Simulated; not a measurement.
# InBiAg2, PBEsol: a self-consistent calculation at fixed positions

Program: an electronic-structure code (development build), plane waves with its own PAW datasets. The cell is a known structure type with other elements put in, at an estimated volume, with no exact symmetry. It was generated, and needn't be a real material.

## Input

Lengths are in Å, energies in eV and positions fractional. Keys for the starting density, mixing and convergence are left out.

```yaml
crystal:
  lattice:
    - [0.05448181, 3.55312447, 3.49822182]
    - [3.57190627, 0.04654322, 3.50616142]
    - [3.61411623, 3.60327303, 0.00433325]
  atoms:
    - { symbol: In, position: [0.988952, 0.958265, 0.060388] }
    - { symbol: Bi, position: [0.381775, 0.567232, 0.55782] }
    - { symbol: Ag, position: [0.232595, 0.31912, 0.226255] }
    - { symbol: Ag, position: [0.712101, 0.762649, 0.809231] }
kpoints:
  mp_grid: { grid: [5, 5, 5], shift: [0.0, 0.5, 0.5] }
magnetization:
  spin_polarized: false
scf:
  occupations: { method: methfessel_paxton, width: 0.0322 }
  lower_state_search: "off"
hamiltonian:
  pseudopotentials: { kind: paw }
  xc: pbesol
basis:
  ecutwfc: 420
```

## Result

- Free energy: -32811.0362 eV per cell, -8202.7591 eV per atom (its zero depends on the PAW datasets)
- Energy extrapolated to zero smearing: -32811.0362 eV per cell
- Valence electrons: 66
- k-points at the start of the run: 63
- Spin: not polarised

Electrons near each atom are the smooth valence density's integral over a sphere (radii in Å: In 1.40, Bi 1.40, Ag 1.40). The spheres may overlap, only waves up to 11 Å⁻¹ are summed, and the values aren't ionic charges.

| Atom | Electrons |
|---|---|
| In 1 | 11.49 |
| Bi 2 | 12.89 |
| Ag 3 | 18.08 |
| Ag 4 | 18.05 |

Long-wave Fourier components of the smooth valence density, as its integral over the cell times exp(-iG·r), in electrons:

| h k l | d, Å | Re | Im |
|---|---|---|---|
| 1 1 1 | 4.127 | -1.46 | 0.09 |
| 0 0 1 | 4.120 | 6.84 | -0.69 |
| 0 1 0 | 4.057 | -5.43 | 7.96 |
| 1 0 0 | 4.045 | -0.10 | -6.57 |
| 0 1 1 | 3.565 | -11.0 | 2.50 |
| 1 0 1 | 3.554 | -10.7 | -0.91 |
| 1 1 0 | 3.500 | -10.2 | 7.94 |
| 1 1 2 | 2.552 | 32.0 | -11.6 |
| 1 2 1 | 2.502 | 30.9 | -10.8 |
| 0 1 -1 | 2.495 | 30.6 | 0.52 |
| 1 0 -1 | 2.493 | 28.1 | 14.0 |
| 2 1 1 | 2.492 | 32.5 | 3.66 |
| 1 -1 0 | 2.483 | 27.9 | 13.4 |
| 1 2 2 | 2.163 | 3.39 | 1.85 |

This state isn't known to be the ground state.
